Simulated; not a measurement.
# Cu2Bi2, r2SCAN with spin-orbit coupling: a self-consistent calculation at fixed positions

Program: an electronic-structure code (development build), plane waves with its own PAW datasets. The cell is a known structure type with other elements put in, at an estimated volume. It was generated, and needn't be a real material.

## Input

Lengths are in Å, energies in eV and positions fractional. Keys for the starting density, mixing and convergence are left out.

```yaml
crystal:
  lattice:
    - [4.252267, 0.0, 0.0]
    - [-2.126133, 3.682572, 0.0]
    - [0.0, 0.0, 6.052063]
  atoms:
    - { symbol: Cu, position: [0.0, 0.0, 0.0], spin: 1, spin_axis: [0.0, 0.0, 1.0] }
    - { symbol: Cu, position: [0.0, 0.0, 0.5], spin: 1, spin_axis: [0.0, 0.0, 1.0] }
    - { symbol: Bi, position: [0.33333, 0.66667, 0.25] }
    - { symbol: Bi, position: [0.66666, 0.33333, 0.75] }
kpoints:
  mp_grid: { grid: [5, 5, 3], shift: [0.0, 0.0, 0.0] }
magnetization:
  noncollinear: true
  spin_orbit: true
scf:
  occupations: { method: fermi_dirac }
hamiltonian:
  pseudopotentials: { kind: paw_fr }
  xc: r2scan
basis:
  ecutwfc: 500
```

## Result

- Free energy: -38012.8222 eV per cell, -9503.2055 eV per atom (its zero depends on the PAW datasets)
- Energy extrapolated to zero smearing: -38012.7813 eV per cell
- Valence electrons: 68
- k-points at the start of the run: 10
- Spin: spinor wavefunctions, with every site's spin moment under 0.01 μB

Electrons near each atom are the smooth valence density's integral over a sphere (radii in Å: Cu 1.40, Bi 1.40). The spheres may overlap, only waves up to 11 Å⁻¹ are summed, and the values aren't ionic charges.

| Atom | Electrons |
|---|---|
| Cu 1 | 18.33 |
| Cu 2 | 18.33 |
| Bi 3 | 12.80 |
| Bi 4 | 12.80 |

Long-wave Fourier components of the smooth valence density, as the integral over the cell of the density times exp(-iG·r), in electrons:

| h k l | d, Å | Re | Im |
|---|---|---|---|
| 0 1 0 | 3.683 | 22.0 | 0.00 |
| 1 0 0 | 3.683 | 22.0 | 0.00 |
| 1 -1 0 | 3.683 | 22.0 | 0.00 |
| 1 0 1 | 3.146 | -14.4 | 0.00 |
| 1 0 -1 | 3.146 | 14.4 | 0.00 |
| 0 1 1 | 3.146 | 14.4 | 0.00 |
| 0 1 -1 | 3.146 | -14.4 | 0.00 |
| 1 -1 1 | 3.146 | 14.4 | 0.00 |
| 1 -1 -1 | 3.146 | -14.4 | 0.00 |
| 0 0 2 | 3.026 | 13.3 | 0.00 |
| 0 1 2 | 2.338 | 31.1 | 0.00 |
| 0 1 -2 | 2.338 | 31.1 | 0.00 |
| 1 0 2 | 2.338 | 31.1 | 0.00 |
| 1 0 -2 | 2.338 | 31.1 | 0.00 |

This state isn't known to be the ground state.
